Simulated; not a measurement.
# Ga2MnCo, PBE: a self-consistent calculation at fixed positions

Program: an electronic-structure code (development build), plane waves with its own PAW datasets. The cell is strained, with displaced atoms. It was generated, and needn't be a real material.

## Input

Lengths are in Å, energies in eV and positions fractional. Keys for the starting density, mixing and convergence are left out.

```yaml
crystal:
  lattice:
    - [-0.224779, 2.946671, 2.843723]
    - [2.805161, -0.087702, 2.706646]
    - [2.715641, 2.720073, 0.001818]
  atoms:
    - { symbol: Ga, position: [0.256453, 0.237662, 0.240097] }
    - { symbol: Ga, position: [0.754519, 0.756391, 0.766495] }
    - { symbol: Mn, position: [0.498713, 0.508269, 0.493811] }
    - { symbol: Co, position: [0.00049, 0.011836, 0.977537] }
kpoints:
  mp_grid: { grid: [5, 6, 6], shift: [0.0, 0.0, 0.0] }
magnetization:
  spin_polarized: false
scf:
  occupations: { method: fermi_dirac }
  lower_state_search: "off"
hamiltonian:
  pseudopotentials: { kind: paw }
  xc: pbe
basis:
  ecutwfc: 420
```

## Result

- Free energy: -16590.6626 eV per cell, -4147.6656 eV per atom (its zero depends on the PAW datasets)
- Energy extrapolated to zero smearing: -16590.5730 eV per cell
- Valence electrons: 58
- k-points at the start of the run: 92
- Spin: not polarised

Electrons near each atom are the smooth valence density's integral over a sphere (radii in Å: Ga 1.40, Mn 1.40, Co 1.39). The spheres may overlap, only waves up to 11 Å⁻¹ are summed, and the values aren't ionic charges.

| Atom | Electrons |
|---|---|
| Ga 1 | 12.76 |
| Ga 2 | 12.78 |
| Mn 3 | 15.06 |
| Co 4 | 17.21 |

Long-wave Fourier components of the smooth valence density, as its integral over the cell times exp(-iG·r), in electrons:

| h k l | d, Å | Re | Im |
|---|---|---|---|
| 1 0 0 | 3.502 | 2.04 | -0.13 |
| 0 1 0 | 3.283 | 3.28 | -0.39 |
| 1 1 1 | 3.159 | -0.38 | 0.99 |
| 0 0 1 | 3.157 | 3.62 | 1.39 |
| 1 0 1 | 2.862 | 4.74 | 3.18 |
| 0 1 1 | 2.858 | 4.94 | 0.74 |
| 1 1 0 | 2.770 | 4.64 | -1.11 |
| 1 -1 0 | 2.140 | 32.7 | 0.43 |
| 2 1 1 | 2.037 | 31.2 | -0.37 |
| 1 0 -1 | 2.034 | 31.1 | -1.82 |
| 0 1 -1 | 1.947 | 29.8 | -2.12 |
| 1 2 1 | 1.947 | 29.8 | -0.75 |
| 1 1 2 | 1.922 | 29.2 | 1.37 |
| 2 0 1 | 1.805 | 1.02 | 0.89 |

This state isn't known to be the ground state.
